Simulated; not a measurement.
# Hg2In4S8, r2SCAN: a self-consistent calculation at fixed positions

Program: an electronic-structure code (development build), plane waves with its own PAW datasets. The cell is strained, with displaced atoms. It was generated, and needn't be a real material. It carries a charge of -1 e.

## Input

Lengths are in Å, energies in eV and positions fractional. Keys for the starting density, mixing and convergence are left out.

```yaml
crystal:
  lattice:
    - [-0.030937, 5.423995, 5.457803]
    - [5.435901, -0.024714, 5.45158]
    - [5.443686, 5.425558, -0.0325]
  atoms:
    - { symbol: Hg, position: [0.000411, 0.965449, 0.041264] }
    - { symbol: Hg, position: [0.222483, 0.29551, 0.241824] }
    - { symbol: In, position: [0.563636, 0.625342, 0.621841] }
    - { symbol: In, position: [0.121857, 0.635816, 0.632679] }
    - { symbol: In, position: [0.665252, 0.660298, 0.082278] }
    - { symbol: In, position: [0.59711, 0.144425, 0.654769] }
    - { symbol: S, position: [0.409185, 0.392088, 0.354374] }
    - { symbol: S, position: [0.398985, 0.893328, 0.881635] }
    - { symbol: S, position: [0.370424, 0.390495, 0.860586] }
    - { symbol: S, position: [0.874807, 0.420813, 0.895927] }
    - { symbol: S, position: [0.836815, 0.365568, 0.410895] }
    - { symbol: S, position: [0.870312, 0.837326, 0.877667] }
    - { symbol: S, position: [0.326125, 0.844136, 0.390141] }
    - { symbol: S, position: [0.870845, 0.843209, 0.42106] }
kpoints:
  mp_grid: { grid: [3, 3, 3], shift: [0.0, 0.0, 0.5] }
magnetization:
  spin_polarized: false
scf:
  occupations: { method: fermi_dirac }
  lower_state_search: "off"
hamiltonian:
  pseudopotentials: { kind: paw }
  xc: r2scan
total_charge: -1
basis:
  ecutwfc: 500
```

## Result

- Free energy: -57345.1567 eV per cell, -4096.0826 eV per atom (its zero depends on the PAW datasets)
- Energy extrapolated to zero smearing: -57345.1026 eV per cell
- Valence electrons: 141
- k-points at the start of the run: 14
- Spin: not polarised

Electrons near each atom are the smooth valence density's integral over a sphere (radii in Å: Hg 1.40, In 1.40, S 1.32). The spheres may overlap, only waves up to 11 Å⁻¹ are summed, and the values aren't ionic charges.

| Atom | Electrons |
|---|---|
| Hg 1 | 18.61 |
| Hg 2 | 18.67 |
| In 3 | 11.46 |
| In 4 | 11.69 |
| In 5 | 11.84 |
| In 6 | 11.49 |
| S 7 | 5.33 |
| S 8 | 5.42 |
| S 9 | 5.60 |
| S 10 | 5.44 |
| S 11 | 5.42 |
| S 12 | 5.72 |
| S 13 | 5.48 |
| S 14 | 5.39 |

Long-wave Fourier components of the smooth valence density, as the integral over the cell of the density times exp(-iG·r), in electrons:

| h k l | d, Å | Re | Im |
|---|---|---|---|
| 0 0 1 | 6.314 | 4.73 | -1.09 |
| 1 0 0 | 6.312 | 2.84 | -3.51 |
| 0 1 0 | 6.302 | -5.42 | 6.92 |
| 1 1 1 | 6.264 | -9.77 | 1.17 |
| 1 1 0 | 5.471 | -0.61 | 8.00 |
| 0 1 1 | 5.455 | 0.57 | 2.96 |
| 1 0 1 | 5.437 | 2.50 | -7.14 |
| 1 0 -1 | 3.877 | 29.3 | 14.6 |
| 0 1 -1 | 3.866 | 28.5 | 4.48 |
| 1 -1 0 | 3.859 | 27.4 | -0.34 |
| 1 2 1 | 3.849 | 30.1 | -10.1 |
| 2 1 1 | 3.847 | 30.9 | -6.42 |
| 1 1 2 | 3.843 | 28.3 | -15.4 |
| 1 1 -1 | 3.306 | 11.8 | -18.7 |

This state isn't known to be the ground state.
